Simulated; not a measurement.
# Se, r2SCAN: a self-consistent calculation at fixed positions

Program: an electronic-structure code (development build), plane waves with its own PAW datasets. The system is an isolated atom, molecule or cluster in a periodic box.

## Input

Lengths are in Å, energies in eV and positions fractional. Keys for the starting density, mixing and convergence are left out.

```yaml
crystal:
  lattice:
    - [11.722269, 0.0, 0.0]
    - [0.0, 10.959065, 0.0]
    - [0.0, 0.0, 9.908818]
  atoms:
    - { symbol: Se, position: [0.249763, 0.425009, 0.215071] }
kpoints:
  mp_grid: { grid: [1, 1, 1], shift: [0.0, 0.0, 0.0] }
magnetization:
  spin_polarized: false
scf:
  occupations: { method: fermi_dirac }
  lower_state_search: "off"
hamiltonian:
  pseudopotentials: { kind: paw }
  xc: r2scan
basis:
  ecutwfc: 500
```

## Result

- Free energy: -5474.6287 eV per cell, -5474.6287 eV per atom (its zero depends on the PAW datasets)
- Energy extrapolated to zero smearing: -5474.4378 eV per cell
- Valence electrons: 16
- k-points at the start of the run: 1
- Spin: not polarised

Electrons near each atom are the smooth valence density's integral over a sphere (radii in Å: Se 1.40). The spheres may overlap, only waves up to 11 Å⁻¹ are summed, and the values aren't ionic charges.

| Atom | Electrons |
|---|---|
| Se 1 | 14.46 |

Long-wave Fourier components of the smooth valence density, as its integral over the cell times exp(-iG·r), in electrons:

| h k l | d, Å | Re | Im |
|---|---|---|---|
| 1 0 0 | 11.722 | 0.02 | -15.5 |
| 0 1 0 | 10.959 | -13.7 | -7.00 |
| 0 0 1 | 9.909 | 3.33 | -14.9 |
| 1 1 0 | 8.005 | -6.81 | 13.3 |
| 1 -1 0 | 8.005 | 6.77 | 13.3 |
| 1 0 1 | 7.567 | -14.5 | -3.25 |
| 1 0 -1 | 7.567 | 14.5 | -3.21 |
| 0 1 1 | 7.350 | -9.42 | 11.4 |
| 0 1 -1 | 7.350 | 3.68 | -14.3 |
| 1 1 1 | 6.227 | 11.1 | 9.16 |
| 1 1 -1 | 6.227 | -13.9 | -3.60 |
| 1 -1 1 | 6.227 | 13.9 | -3.56 |
| 1 -1 -1 | 6.227 | -11.1 | 9.12 |
| 2 0 0 | 5.861 | -14.2 | -0.04 |

This state isn't known to be the ground state.
